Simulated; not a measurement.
# Ag2CdIn, a composed functional: a self-consistent calculation at fixed positions

Program: an electronic-structure code (development build), plane waves with its own PAW datasets. The cell is a known structure type with other elements put in, then strained and with its atoms displaced. It was generated, and needn't be a real material.

## Input

Lengths are in Å, energies in eV and positions fractional. Keys for the starting density, mixing and convergence are left out.

```yaml
crystal:
  lattice:
    - [0.012754, 3.45236, 3.346798]
    - [3.417239, 0.00328, 3.356272]
    - [3.498, 3.542595, -0.077481]
  atoms:
    - { symbol: Ag, position: [0.20656, 0.258986, 0.184721] }
    - { symbol: Ag, position: [0.690924, 0.685374, 0.827782] }
    - { symbol: Cd, position: [0.942133, 0.033321, 0.016032] }
    - { symbol: In, position: [0.421927, 0.632066, 0.533566] }
kpoints:
  mp_grid: { grid: [3, 3, 3], shift: [0, 0, 0] }
magnetization:
  spin_polarized: false
scf:
  occupations: { method: fermi_dirac }
hamiltonian:
  pseudopotentials: { kind: paw }
  xc: { preset: r2scan0, exx: 0.203 }
basis:
  ecutwfc: 500
```

## Result

The hybrid ran on the mesh above. Its free energy and density were then corrected to a 5×5×5 mesh, by adding the change that an r2SCAN run showed between the two meshes.

- Free energy: -29085.7590 eV per cell, -7271.4398 eV per atom (its zero depends on the PAW datasets)
- Valence electrons: 71
- k-points at the start of the run: 14
- Spin: not polarised

Electrons near each atom are the smooth valence density's integral over a sphere (radii in Å: Ag 1.40, Cd 1.40, In 1.40). The spheres may overlap, only waves up to 11 Å⁻¹ are summed, and the values aren't ionic charges.

| Atom | Electrons |
|---|---|
| Ag 1 | 18.18 |
| Ag 2 | 18.18 |
| Cd 3 | 18.81 |
| In 4 | 11.55 |

Long-wave Fourier components of the smooth valence density, as its integral over the cell times exp(-iG·r), in electrons:

| h k l | d, Å | Re | Im |
|---|---|---|---|
| 0 0 1 | 4.073 | 19.7 | -0.14 |
| 1 1 1 | 3.952 | 3.29 | 3.43 |
| 0 1 0 | 3.949 | 2.37 | 2.34 |
| 1 0 0 | 3.935 | 5.09 | 0.75 |
| 1 0 1 | 3.494 | -2.25 | -0.99 |
| 0 1 1 | 3.450 | -8.59 | -15.5 |
| 1 1 0 | 3.389 | -0.96 | -13.1 |
| 1 1 2 | 2.488 | 32.2 | 2.31 |
| 0 1 -1 | 2.463 | 32.7 | -1.28 |
| 1 0 -1 | 2.441 | 32.2 | 15.6 |
| 1 -1 0 | 2.423 | 31.4 | 15.0 |
| 2 1 1 | 2.403 | 30.9 | 18.7 |
| 1 2 1 | 2.394 | 28.8 | 4.63 |
| 1 0 2 | 2.133 | -8.56 | -2.04 |

This state isn't known to be the ground state.
